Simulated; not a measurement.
# CdBr2, PBE: a self-consistent calculation at fixed positions

Program: an electronic-structure code (development build), plane waves with its own PAW datasets. The cell is a known structure type with other elements put in, then strained and with its atoms displaced. It was generated, and needn't be a real material.

## Input

Lengths are in Å, energies in eV and positions fractional. Keys for the starting density, mixing and convergence are left out.

```yaml
crystal:
  lattice:
    - [4.067013, -0.079213, -0.014441]
    - [-2.102107, 3.57174, 0.011813]
    - [-2.078204, 1.225001, 6.006403]
  atoms:
    - { symbol: Cd, position: [0.127736, 0.073868, 0.994073] }
    - { symbol: Br, position: [0.219703, 0.718965, 0.759872] }
    - { symbol: Br, position: [0.669279, 0.195147, 0.262198] }
kpoints:
  mp_grid: { grid: [5, 5, 3], shift: [0.0, 0.5, 0.5] }
magnetization:
  spin_polarized: false
scf:
  occupations: { method: fermi_dirac }
  lower_state_search: "off"
hamiltonian:
  pseudopotentials: { kind: paw }
  xc: pbe
basis:
  ecutwfc: 420
```

## Result

- Free energy: -13822.3484 eV per cell, -4607.4495 eV per atom (its zero depends on the PAW datasets)
- Energy extrapolated to zero smearing: -13822.3484 eV per cell
- Valence electrons: 34
- k-points at the start of the run: 38
- Spin: not polarised

Electrons near each atom are the smooth valence density's integral over a sphere (radii in Å: Cd 1.40, Br 1.40). The spheres may overlap, only waves up to 11 Å⁻¹ are summed, and the values aren't ionic charges.

| Atom | Electrons |
|---|---|
| Cd 1 | 18.89 |
| Br 2 | 6.14 |
| Br 3 | 6.26 |

Long-wave Fourier components of the smooth valence density, as its integral over the cell times exp(-iG·r), in electrons:

| h k l | d, Å | Re | Im |
|---|---|---|---|
| 0 0 1 | 5.997 | 17.6 | 0.61 |
| 1 -1 -1 | 3.519 | 14.3 | -5.29 |
| 0 1 0 | 3.462 | 13.5 | -6.38 |
| 1 0 0 | 3.399 | 8.92 | -10.8 |
| 1 -1 0 | 3.320 | 6.68 | -5.31 |
| 0 1 1 | 3.289 | 6.35 | -7.25 |
| 1 0 -1 | 3.239 | 3.50 | -13.2 |
| 0 0 2 | 2.999 | 7.74 | 1.79 |
| 1 -1 -2 | 2.813 | 16.6 | -4.10 |
| 0 1 -1 | 2.774 | 15.7 | -4.52 |
| 1 0 1 | 2.739 | 13.6 | -7.44 |
| 1 -1 1 | 2.530 | 10.9 | -3.52 |
| 0 1 2 | 2.523 | 10.6 | -4.53 |
| 1 0 -2 | 2.502 | 7.97 | -8.77 |

This state isn't known to be the ground state.
